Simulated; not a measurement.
# BeSe, Hartree-Fock: a self-consistent calculation at fixed positions

Program: an electronic-structure code (development build), plane waves with its own PAW datasets. The cell matches entry 9008837 of the Crystallography Open Database, at 0.983 times its volume per atom.

## Input

Lengths are in Å, energies in eV and positions fractional. Keys for the starting density, mixing and convergence are left out.

```yaml
crystal:
  lattice:
    - [0.0, 2.520124, 2.520124]
    - [2.520124, 0.0, 2.520124]
    - [2.520124, 2.520124, 0.0]
  atoms:
    - { symbol: Be, position: [0.0, 0.0, 0.0] }
    - { symbol: Se, position: [0.25, 0.25, 0.25] }
kpoints:
  mp_grid: { grid: [4, 4, 4], shift: [0, 0, 0] }
magnetization:
  spin_polarized: false
scf:
  occupations: { method: fermi_dirac, width: 0.0302 }
hamiltonian:
  pseudopotentials: { kind: paw }
  xc: hf
basis:
  ecutwfc: 420
```

## Result

The hybrid ran on the mesh above. Its free energy and density were then corrected to a 6×6×6 mesh, by adding the change that a PBE run showed between the two meshes.

- Free energy: -5521.8828 eV per cell, -2760.9414 eV per atom (its zero depends on the PAW datasets)
- Valence electrons: 18
- k-points at the start of the run: 8
- Spin: not polarised

Electrons near each atom are the smooth valence density's integral over a sphere (radii in Å: Be 1.31, Se 1.40). The spheres may overlap, only waves up to 11 Å⁻¹ are summed, and the values aren't ionic charges.

| Atom | Electrons |
|---|---|
| Be 1 | 2.32 |
| Se 2 | 15.43 |

Long-wave Fourier components of the smooth valence density, as its integral over the cell times exp(-iG·r), in electrons:

| h k l | d, Å | Re | Im |
|---|---|---|---|
| 0 0 1 | 2.910 | 0.52 | -10.7 |
| 0 1 0 | 2.910 | 0.52 | -10.7 |
| 1 0 0 | 2.910 | 0.52 | -10.7 |
| 1 1 1 | 2.910 | 0.52 | 10.7 |
| 0 1 1 | 2.520 | -9.33 | 0.00 |
| 1 0 1 | 2.520 | -9.33 | 0.00 |
| 1 1 0 | 2.520 | -9.33 | 0.00 |
| 0 1 -1 | 1.782 | 6.82 | 0.00 |
| 1 0 -1 | 1.782 | 6.82 | 0.00 |
| 1 1 2 | 1.782 | 6.82 | 0.00 |
| 1 2 1 | 1.782 | 6.82 | 0.00 |
| 1 -1 0 | 1.782 | 6.82 | 0.00 |
| 2 1 1 | 1.782 | 6.82 | 0.00 |
| 0 1 2 | 1.520 | -0.13 | 5.62 |

This state isn't known to be the ground state.
